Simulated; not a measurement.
# KBNi3, PBE: a self-consistent calculation at fixed positions

Program: an electronic-structure code (development build), plane waves with its own PAW datasets. The cell is a known structure type with other elements put in, then strained and with its atoms displaced. It was generated, and needn't be a real material.

## Input

Lengths are in Å, energies in eV and positions fractional. Keys for the starting density, mixing and convergence are left out.

```yaml
crystal:
  lattice:
    - [4.224529, 0.007083, -0.013872]
    - [0.007083, 4.257334, -0.02407]
    - [-0.013872, -0.02407, 4.22931]
  atoms:
    - { symbol: K, position: [0.004154, 0.991743, 0.996668] }
    - { symbol: B, position: [0.494586, 0.49893, 0.503496] }
    - { symbol: Ni, position: [0.003118, 0.486814, 0.499697] }
    - { symbol: Ni, position: [0.507347, 0.99017, 0.484998] }
    - { symbol: Ni, position: [0.498297, 0.520209, 0.010338] }
kpoints:
  mp_grid: { grid: [4, 4, 4], shift: [0.5, 0.0, 0.5] }
magnetization:
  spin_polarized: false
scf:
  occupations: { method: fermi_dirac, width: 0.0105 }
  lower_state_search: "off"
hamiltonian:
  pseudopotentials: { kind: paw }
  xc: pbe
basis:
  ecutwfc: 420
```

## Result

- Free energy: -19210.6414 eV per cell, -3842.1283 eV per atom (its zero depends on the PAW datasets)
- Energy extrapolated to zero smearing: -19210.6414 eV per cell
- Valence electrons: 66
- k-points at the start of the run: 32
- Spin: not polarised

Electrons near each atom are the smooth valence density's integral over a sphere (radii in Å: K 1.40, B 1.15, Ni 1.38). The spheres may overlap, only waves up to 11 Å⁻¹ are summed, and the values aren't ionic charges.

| Atom | Electrons |
|---|---|
| K 1 | 7.94 |
| B 2 | 2.87 |
| Ni 3 | 17.45 |
| Ni 4 | 17.43 |
| Ni 5 | 17.46 |

Long-wave Fourier components of the smooth valence density, as its integral over the cell times exp(-iG·r), in electrons:

| h k l | d, Å | Re | Im |
|---|---|---|---|
| 0 1 0 | 4.257 | -10.9 | 1.97 |
| 0 0 1 | 4.229 | -11.0 | -2.32 |
| 1 0 0 | 4.224 | -11.0 | 0.00 |
| 0 1 -1 | 3.017 | -7.22 | 2.56 |
| 1 1 0 | 3.004 | -7.27 | -2.47 |
| 1 0 -1 | 2.999 | -7.30 | -2.80 |
| 1 -1 0 | 2.994 | -7.19 | 4.38 |
| 0 1 1 | 2.983 | -6.85 | 1.97 |
| 1 0 1 | 2.979 | -7.19 | 1.63 |
| 1 1 -1 | 2.463 | 39.7 | -0.86 |
| 1 -1 1 | 2.447 | 39.5 | -0.76 |
| 1 -1 -1 | 2.440 | 38.9 | -1.70 |
| 1 1 1 | 2.434 | 39.1 | 0.10 |
| 0 2 0 | 2.129 | 36.3 | 0.76 |

This state isn't known to be the ground state.
